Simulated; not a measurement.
# CoSc, a composed functional: a self-consistent calculation at fixed positions

Program: an electronic-structure code (development build), plane waves with its own PAW datasets. The cell matches entry 1523971 of the Crystallography Open Database, at 1.039 times its volume per atom.

## Input

Lengths are in Å, energies in eV and positions fractional. Keys for the starting density, mixing and convergence are left out.

```yaml
crystal:
  lattice:
    - [3.18500966, 0.0, 0.0]
    - [0.0, 3.18500966, 0.0]
    - [0.0, 0.0, 3.18500966]
  atoms:
    - { symbol: Co, position: [0.0, 0.0, 0.0] }
    - { symbol: Sc, position: [0.5, 0.5, 0.5] }
kpoints:
  mp_grid: { grid: [6, 6, 6], shift: [0.5, 0.5, 0.5] }
magnetization:
  spin_polarized: false
scf:
  occupations: { method: fermi_dirac, width: 0.0649 }
  lower_state_search: "off"
hamiltonian:
  pseudopotentials: { kind: paw }
  xc: { exchange: { rpbe: 0.58, rpw86: 0.42 }, correlation: lyp }
basis:
  ecutwfc: 420
```

## Result

- Free energy: -7288.9297 eV per cell, -3644.4649 eV per atom (its zero depends on the PAW datasets)
- Energy extrapolated to zero smearing: -7288.9274 eV per cell
- Valence electrons: 28
- k-points at the start of the run: 10
- Spin: not polarised

Electrons near each atom are the smooth valence density's integral over a sphere (radii in Å: Co 1.39, Sc 1.40). The spheres may overlap, only waves up to 11 Å⁻¹ are summed, and the values aren't ionic charges.

| Atom | Electrons |
|---|---|
| Co 1 | 16.63 |
| Sc 2 | 9.69 |

Long-wave Fourier components of the smooth valence density, as its integral over the cell times exp(-iG·r), in electrons:

| h k l | d, Å | Re | Im |
|---|---|---|---|
| 0 0 1 | 3.185 | 6.38 | 0.00 |
| 0 1 0 | 3.185 | 6.38 | 0.00 |
| 1 0 0 | 3.185 | 6.38 | 0.00 |
| 0 1 1 | 2.252 | 15.3 | 0.00 |
| 0 1 -1 | 2.252 | 15.3 | 0.00 |
| 1 0 1 | 2.252 | 15.3 | 0.00 |
| 1 0 -1 | 2.252 | 15.3 | 0.00 |
| 1 1 0 | 2.252 | 15.3 | 0.00 |
| 1 -1 0 | 2.252 | 15.3 | 0.00 |
| 1 1 1 | 1.839 | 5.19 | 0.00 |
| 1 1 -1 | 1.839 | 5.19 | 0.00 |
| 1 -1 1 | 1.839 | 5.19 | 0.00 |
| 1 -1 -1 | 1.839 | 5.19 | 0.00 |
| 0 0 2 | 1.593 | 10.3 | 0.00 |

This state isn't known to be the ground state.
